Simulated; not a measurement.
# LiCoO2, PBE +U with spin-orbit coupling: a self-consistent calculation at fixed positions

Program: an electronic-structure code (development build), plane waves with its own PAW datasets. The cell is strained, with displaced atoms. It was generated, and needn't be a real material.

## Input

Lengths are in Å, energies in eV and positions fractional. Keys for the starting density, mixing and convergence are left out.

```yaml
crystal:
  lattice:
    - [1.455283, 2.462581, 0.039724]
    - [-1.342225, 2.397306, 0.027908]
    - [-0.018029, -1.555004, 4.624519]
  atoms:
    - { symbol: Li, position: [0.581661, 0.467544, 0.50712] }
    - { symbol: Co, position: [0.906992, 0.987355, 0.968181], spin: 3, spin_axis: [-0.0037, -0.31871, 0.94784] }
    - { symbol: O, position: [0.205917, 0.331941, 0.779627] }
    - { symbol: O, position: [0.760102, 0.773549, 0.206259] }
kpoints:
  mp_grid: { grid: [7, 8, 4], shift: [0.5, 0.5, 0.5] }
magnetization:
  noncollinear: true
  spin_orbit: true
scf:
  occupations: { method: fermi_dirac, width: 0.0358 }
hamiltonian:
  pseudopotentials: { kind: paw_fr }
  xc: pbe
  hubbard:
    projectors: all-electron-ortho-atomic
    sites: [{ species: Co, l: d, u_eff: 1.19 }]
basis:
  ecutwfc: 420
```

## Result

- Free energy: -6464.5881 eV per cell, -1616.1470 eV per atom (its zero depends on the PAW datasets)
- Energy extrapolated to zero smearing: -6464.5881 eV per cell
- Valence electrons: 32
- k-points at the start of the run: 224
- Spin: spinor wavefunctions, with every site's spin moment under 0.01 μB

Electrons near each atom are the smooth valence density's integral over a sphere (radii in Å: Li 1.40, Co 1.39, O 0.95). The spheres may overlap, only waves up to 11 Å⁻¹ are summed, and the values aren't ionic charges.

| Atom | Electrons |
|---|---|
| Li 1 | 3.70 |
| Co 2 | 18.85 |
| O 3 | 5.89 |
| O 4 | 5.81 |

Eigenvalues of the Hubbard occupation matrices (spin and orbital together):

- Co 2 3d: 0.39 0.39 0.41 0.41 0.95 0.95 0.98 0.98 0.98 0.98

Long-wave Fourier components of the smooth valence density, as its integral over the cell times exp(-iG·r), in electrons:

| h k l | d, Å | Re | Im |
|---|---|---|---|
| 0 0 1 | 4.646 | 14.5 | 3.09 |
| 1 0 0 | 2.443 | 9.14 | 7.11 |
| 1 1 -1 | 2.380 | 6.59 | 5.72 |
| 0 1 0 | 2.344 | 7.93 | 0.91 |
| 0 0 2 | 2.323 | 5.01 | 3.48 |
| 1 0 -1 | 2.315 | 4.76 | 2.88 |
| 1 1 0 | 2.312 | 2.89 | 7.74 |
| 0 1 -1 | 2.243 | 5.51 | 1.74 |
| 1 0 1 | 2.036 | 14.3 | 7.05 |
| 0 1 1 | 1.969 | 15.7 | 1.31 |
| 1 1 -2 | 1.966 | 15.6 | 0.47 |
| 1 1 1 | 1.856 | 3.18 | 7.54 |
| 1 0 -2 | 1.831 | 4.34 | 2.20 |
| 0 1 -2 | 1.802 | 5.72 | -2.60 |

This state isn't known to be the ground state.
